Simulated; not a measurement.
# Pb, a composed functional: a self-consistent calculation at fixed positions

Program: an electronic-structure code (development build), plane waves with its own PAW datasets. The system is an isolated atom, molecule or cluster in a periodic box.

## Input

Lengths are in Å, energies in eV and positions fractional. Keys for the starting density, mixing and convergence are left out.

```yaml
crystal:
  lattice:
    - [9.730559, 0.0, 0.0]
    - [0.0, 10.280223, 0.0]
    - [0.0, 0.0, 9.786704]
  atoms:
    - { symbol: Pb, position: [0.5, 0.5, 0.5], spin: 2.0 }
kpoints:
  mp_grid: { grid: [1, 1, 1], shift: [0.0, 0.0, 0.0] }
magnetization:
  spin_polarized: true
scf:
  occupations: { method: fermi_dirac }
hamiltonian:
  pseudopotentials: { kind: paw }
  xc:
    exchange: { pbe: { weight: 1.0, kappa: 1.217, mu: 0.2107 } }
    correlation: pbe
basis:
  ecutwfc: 420
```

## Result

- Free energy: -11898.6144 eV per cell, -11898.6144 eV per atom (its zero depends on the PAW datasets)
- Energy extrapolated to zero smearing: -11898.5190 eV per cell
- Valence electrons: 14
- k-points at the start of the run: 1
- Spin: collinear
- Total spin moment of the cell: about 2.0 μB

Electrons near each atom are the smooth valence density's integral over a sphere (radii in Å: Pb 1.40). The spheres may overlap, only waves up to 11 Å⁻¹ are summed, and the values aren't ionic charges. The spin moments are the program's own, from other spheres that don't overlap.

| Atom | Electrons | Spin moment, μB |
|---|---|---|
| Pb 1 | 11.85 | 1.99 |

Long-wave Fourier components of the smooth valence density, as its integral over the cell times exp(-iG·r), in electrons:

| h k l | d, Å | Re | Im |
|---|---|---|---|
| 0 1 0 | 10.280 | -13.1 | 0.00 |
| 0 0 1 | 9.787 | -13.0 | 0.00 |
| 1 0 0 | 9.731 | -13.0 | 0.00 |
| 0 1 1 | 7.088 | 12.2 | 0.00 |
| 0 1 -1 | 7.088 | 12.2 | 0.00 |
| 1 1 0 | 7.067 | 12.2 | 0.00 |
| 1 -1 0 | 7.067 | 12.2 | 0.00 |
| 1 0 1 | 6.900 | 12.1 | 0.00 |
| 1 0 -1 | 6.900 | 12.1 | 0.00 |
| 1 1 1 | 5.729 | -11.4 | 0.00 |
| 1 1 -1 | 5.729 | -11.4 | 0.00 |
| 1 -1 1 | 5.729 | -11.4 | 0.00 |
| 1 -1 -1 | 5.729 | -11.4 | 0.00 |
| 0 2 0 | 5.140 | 10.9 | 0.00 |

This state isn't known to be the ground state.
